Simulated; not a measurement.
# Cu12S24, a composed functional: a self-consistent calculation at fixed positions

Program: an electronic-structure code (development build), plane waves with its own PAW datasets. The cell is a slab in vacuum. It was generated, and needn't be a real material.

## Input

Lengths are in Å, energies in eV and positions fractional. Keys for the starting density, mixing and convergence are left out.

```yaml
crystal:
  lattice:
    - [8.246592, 0.0, 0.0]
    - [-0.072863, -5.836232, 0.0]
    - [0.0, 0.0, 28.26257565]
  atoms:
    - { symbol: Cu, position: [0.908196, 0.012311, 0.30075108] }
    - { symbol: Cu, position: [0.421939, 0.000953, 0.43524642] }
    - { symbol: Cu, position: [0.926349, 0.970012, 0.58294631] }
    - { symbol: Cu, position: [0.232548, 0.466829, 0.36517661] }
    - { symbol: Cu, position: [0.693763, 0.463819, 0.5257146] }
    - { symbol: Cu, position: [0.177756, 0.523265, 0.66291569] }
    - { symbol: Cu, position: [0.466559, 0.008067, 0.30503172] }
    - { symbol: Cu, position: [0.948178, 0.035581, 0.44147072] }
    - { symbol: Cu, position: [0.475349, 0.97676, 0.59432398] }
    - { symbol: Cu, position: [0.698348, 0.454048, 0.37757681] }
    - { symbol: Cu, position: [0.228109, 0.522424, 0.5177848] }
    - { symbol: Cu, position: [0.706371, 0.474669, 0.67187954] }
    - { symbol: S, position: [0.926794, 0.447711, 0.41516612] }
    - { symbol: S, position: [0.453242, 0.380578, 0.55869369] }
    - { symbol: S, position: [0.963386, 0.377124, 0.69924893] }
    - { symbol: S, position: [0.70392, 0.888611, 0.40219896] }
    - { symbol: S, position: [0.214591, 0.839209, 0.55500536] }
    - { symbol: S, position: [0.700217, 0.855872, 0.69190684] }
    - { symbol: S, position: [0.817931, 0.627487, 0.30285759] }
    - { symbol: S, position: [0.313878, 0.595334, 0.4357888] }
    - { symbol: S, position: [0.849919, 0.631016, 0.59289658] }
    - { symbol: S, position: [0.314256, 0.16051, 0.37241499] }
    - { symbol: S, position: [0.80553, 0.116468, 0.52349361] }
    - { symbol: S, position: [0.295419, 0.081683, 0.66295334] }
    - { symbol: S, position: [0.420099, 0.591367, 0.3340559] }
    - { symbol: S, position: [0.933585, 0.628424, 0.47867053] }
    - { symbol: S, position: [0.476024, 0.577204, 0.61134515] }
    - { symbol: S, position: [0.696896, 0.094485, 0.33162441] }
    - { symbol: S, position: [0.20536, 0.160655, 0.4850746] }
    - { symbol: S, position: [0.690855, 0.097853, 0.63613478] }
    - { symbol: S, position: [0.075808, 0.40214, 0.30200869] }
    - { symbol: S, position: [0.567858, 0.371691, 0.45050448] }
    - { symbol: S, position: [0.063312, 0.440305, 0.57858885] }
    - { symbol: S, position: [0.083435, 0.908244, 0.36117177] }
    - { symbol: S, position: [0.597142, 0.862352, 0.51961936] }
    - { symbol: S, position: [0.108373, 0.929643, 0.65014597] }
kpoints:
  mp_grid: { grid: [3, 3, 1], shift: [0.5, 0.5, 0.0] }
magnetization:
  spin_polarized: false
scf:
  occupations: { method: gaussian, width: 0.1108 }
  lower_state_search: "off"
hamiltonian:
  pseudopotentials: { kind: paw }
  xc: { exchange: b88, correlation: pbe }
efield:
  axis: 3
  dipole_correction: true
basis:
  ecutwfc: 420
```

## Result

- Free energy: -101326.9151 eV per cell, -2814.6365 eV per atom (its zero depends on the PAW datasets)
- Energy extrapolated to zero smearing: -101326.8366 eV per cell
- Valence electrons: 372
- k-points at the start of the run: 5
- Spin: not polarised

Electrons near each atom are the smooth valence density's integral over a sphere (radii in Å: Cu 1.40, S 1.32). The spheres may overlap, only waves up to 11 Å⁻¹ are summed, and the values aren't ionic charges.

| Atom | Electrons |
|---|---|
| Cu 1 | 18.80 |
| Cu 2 | 18.53 |
| Cu 3 | 18.95 |
| Cu 4 | 19.79 |
| Cu 5 | 18.82 |
| Cu 6 | 18.35 |
| Cu 7 | 18.45 |
| Cu 8 | 18.30 |
| Cu 9 | 18.65 |
| Cu 10 | 18.65 |
| Cu 11 | 19.04 |
| Cu 12 | 18.47 |
| S 13 | 5.43 |
| S 14 | 5.75 |
| S 15 | 5.17 |
| S 16 | 5.15 |
| S 17 | 5.25 |
| S 18 | 5.26 |
| S 19 | 5.08 |
| S 20 | 5.19 |
| S 21 | 5.52 |
| S 22 | 5.67 |
| S 23 | 5.42 |
| S 24 | 5.67 |
| S 25 | 5.54 |
| S 26 | 5.32 |
| S 27 | 5.63 |
| S 28 | 5.63 |
| S 29 | 5.17 |
| S 30 | 5.40 |
| S 31 | 5.11 |
| S 32 | 5.17 |
| S 33 | 5.34 |
| S 34 | 5.12 |
| S 35 | 5.23 |
| S 36 | 5.70 |

Long-wave Fourier components of the smooth valence density, as its integral over the cell times exp(-iG·r), in electrons:

| h k l | d, Å | Re | Im |
|---|---|---|---|
| 0 0 1 | 28.263 | -265 | -20.5 |
| 0 0 2 | 14.131 | 49.6 | 9.88 |
| 0 0 3 | 9.421 | 78.1 | 17.3 |
| 1 0 0 | 8.246 | -1.12 | 12.8 |
| 1 0 1 | 7.916 | 1.68 | 0.23 |
| 1 0 -1 | 7.916 | 6.51 | -9.29 |
| 1 0 2 | 7.122 | -0.56 | -12.9 |
| 1 0 -2 | 7.122 | -11.9 | -2.34 |
| 0 0 4 | 7.066 | -52.9 | -23.6 |
| 1 0 3 | 6.205 | -8.40 | 5.55 |
| 1 0 -3 | 6.205 | 7.14 | 5.07 |
| 0 1 0 | 5.836 | -2.99 | -8.68 |
| 0 1 1 | 5.716 | -6.70 | -24.1 |
| 0 1 -1 | 5.716 | 17.1 | 34.5 |

This state isn't known to be the ground state.
